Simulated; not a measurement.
# Mn2V4O12H, r2SCAN: a self-consistent calculation at fixed positions

Program: an electronic-structure code (development build), plane waves with its own PAW datasets. The cell is a crystal's, with a point defect. It was generated, and needn't be a real material.

## Input

Lengths are in Å, energies in eV and positions fractional. Keys for the starting density, mixing and convergence are left out.

```yaml
crystal:
  lattice:
    - [4.693713, 5.354185, -0.000311]
    - [4.743083, -1.827972, -0.018687]
    - [2.67063, -0.034403, -6.27601]
  atoms:
    - { symbol: Mn, position: [0.96798, 0.010355, 0.029206] }
    - { symbol: Mn, position: [0.4924, 0.502374, 0.992829] }
    - { symbol: V, position: [0.400373, 0.199733, 0.673598] }
    - { symbol: V, position: [0.903293, 0.708936, 0.652104] }
    - { symbol: V, position: [0.105502, 0.303146, 0.339425] }
    - { symbol: V, position: [0.596098, 0.811081, 0.329979] }
    - { symbol: O, position: [0.347407, 0.973973, 0.880494] }
    - { symbol: O, position: [0.818011, 0.521545, 0.886877] }
    - { symbol: O, position: [0.143165, 0.518512, 0.131486] }
    - { symbol: O, position: [0.666895, 0.037471, 0.104044] }
    - { symbol: O, position: [0.490878, 0.46667, 0.698119] }
    - { symbol: O, position: [0.967505, 0.953964, 0.704171] }
    - { symbol: O, position: [0.035089, 0.088829, 0.272027] }
    - { symbol: O, position: [0.515363, 0.550017, 0.277584] }
    - { symbol: O, position: [0.344716, 0.040995, 0.449228] }
    - { symbol: O, position: [0.86684, 0.525924, 0.434] }
    - { symbol: O, position: [0.159419, 0.475302, 0.554677] }
    - { symbol: O, position: [0.64358, 0.976941, 0.535515] }
    - { symbol: H, position: [0.303271, 0.856661, 0.172158] }
kpoints:
  mp_grid: { grid: [3, 4, 3], shift: [0.5, 0.5, 0.0] }
magnetization:
  spin_polarized: false
scf:
  occupations: { method: fermi_dirac }
  lower_state_search: "off"
hamiltonian:
  pseudopotentials: { kind: paw }
  xc: r2scan
total_charge: -1
basis:
  ecutwfc: 500
```

## Result

- Free energy: -26305.1028 eV per cell, -1384.4791 eV per atom (its zero depends on the PAW datasets)
- Energy extrapolated to zero smearing: -26304.9460 eV per cell
- Valence electrons: 156
- k-points at the start of the run: 18
- Spin: not polarised

Electrons near each atom are the smooth valence density's integral over a sphere (radii in Å: Mn 1.40, V 1.40, O 0.95, H 0.66). The spheres may overlap, only waves up to 11 Å⁻¹ are summed, and the values aren't ionic charges.

| Atom | Electrons |
|---|---|
| Mn 1 | 14.19 |
| Mn 2 | 14.25 |
| V 3 | 14.55 |
| V 4 | 14.40 |
| V 5 | 15.92 |
| V 6 | 13.86 |
| O 7 | 5.96 |
| O 8 | 5.79 |
| O 9 | 6.07 |
| O 10 | 5.83 |
| O 11 | 5.68 |
| O 12 | 5.75 |
| O 13 | 5.87 |
| O 14 | 5.65 |
| O 15 | 5.77 |
| O 16 | 5.77 |
| O 17 | 5.76 |
| O 18 | 5.74 |
| H 19 | 0.43 |

Long-wave Fourier components of the smooth valence density, as its integral over the cell times exp(-iG·r), in electrons:

| h k l | d, Å | Re | Im |
|---|---|---|---|
| 1 0 0 | 6.613 | -1.08 | 0.93 |
| 0 0 1 | 6.268 | -6.17 | -4.14 |
| 1 0 1 | 4.920 | -2.66 | -0.78 |
| 0 1 0 | 4.534 | 0.48 | -0.43 |
| 1 1 1 | 4.498 | 22.8 | 0.16 |
| 0 1 1 | 4.378 | -1.39 | -1.58 |
| 1 1 0 | 4.347 | -14.1 | 2.13 |
| 1 0 -1 | 4.251 | -0.81 | 7.59 |
| 1 -1 0 | 3.331 | 30.0 | 4.03 |
| 2 0 0 | 3.307 | 35.8 | 4.55 |
| 2 1 1 | 3.289 | -2.78 | 2.93 |
| 0 1 -1 | 3.227 | 2.22 | 1.81 |
| 1 1 2 | 3.213 | 52.7 | -3.65 |
| 1 -1 -1 | 3.152 | -24.8 | 0.93 |

This state isn't known to be the ground state.
